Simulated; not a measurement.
# Zr2Be4, r2SCANh: a self-consistent calculation at fixed positions

Program: an electronic-structure code (development build), plane waves with its own PAW datasets. The cell is a known structure type with other elements put in, at an estimated volume. It was generated, and needn't be a real material.

## Input

Lengths are in Å, energies in eV and positions fractional. Keys for the starting density, mixing and convergence are left out.

```yaml
crystal:
  lattice:
    - [0.0, 3.329701, 3.329701]
    - [3.329701, 0.0, 3.329701]
    - [3.329701, 3.329701, 0.0]
  atoms:
    - { symbol: Zr, position: [0.0, 0.0, 0.0] }
    - { symbol: Zr, position: [0.25, 0.25, 0.25] }
    - { symbol: Be, position: [0.625, 0.625, 0.625] }
    - { symbol: Be, position: [0.125, 0.625, 0.625] }
    - { symbol: Be, position: [0.625, 0.625, 0.125] }
    - { symbol: Be, position: [0.625, 0.125, 0.625] }
kpoints:
  mp_grid: { grid: [3, 3, 3], shift: [0, 0, 0] }
magnetization:
  spin_polarized: false
scf:
  occupations: { method: cold, width: 0.0122 }
hamiltonian:
  pseudopotentials: { kind: paw }
  xc: r2scanh
basis:
  ecutwfc: 500
```

## Result

The hybrid ran on the mesh above. Its free energy and density were then corrected to a 5×5×5 mesh, by adding the change that an r2SCAN run showed between the two meshes.

- Free energy: -8763.2949 eV per cell, -1460.5491 eV per atom (its zero depends on the PAW datasets)
- Valence electrons: 32
- k-points at the start of the run: 4
- Spin: not polarised

Electrons near each atom are the smooth valence density's integral over a sphere (radii in Å: Zr 1.40, Be 1.31). The spheres may overlap, only waves up to 11 Å⁻¹ are summed, and the values aren't ionic charges.

| Atom | Electrons |
|---|---|
| Zr 1 | 10.28 |
| Zr 2 | 10.28 |
| Be 3 | 2.15 |
| Be 4 | 2.15 |
| Be 5 | 2.15 |
| Be 6 | 2.15 |

Long-wave Fourier components of the smooth valence density, as the integral over the cell of the density times exp(-iG·r), in electrons:

| h k l | d, Å | Re | Im |
|---|---|---|---|
| 0 0 1 | 3.845 | 6.15 | -6.15 |
| 0 1 0 | 3.845 | 6.15 | -6.15 |
| 1 0 0 | 3.845 | 6.15 | -6.15 |
| 1 1 1 | 3.845 | 6.15 | 6.15 |
| 0 1 -1 | 2.354 | 8.35 | 0.00 |
| 1 0 -1 | 2.354 | 8.35 | 0.00 |
| 1 1 2 | 2.354 | 8.35 | 0.00 |
| 1 2 1 | 2.354 | 8.35 | 0.00 |
| 1 -1 0 | 2.354 | 8.35 | 0.00 |
| 2 1 1 | 2.354 | 8.35 | 0.00 |
| 1 1 -1 | 2.008 | 3.29 | -3.29 |
| 1 2 0 | 2.008 | 3.29 | 3.29 |
| 2 1 0 | 2.008 | 3.29 | 3.29 |
| 2 2 1 | 2.008 | 3.29 | -3.29 |

This state isn't known to be the ground state.
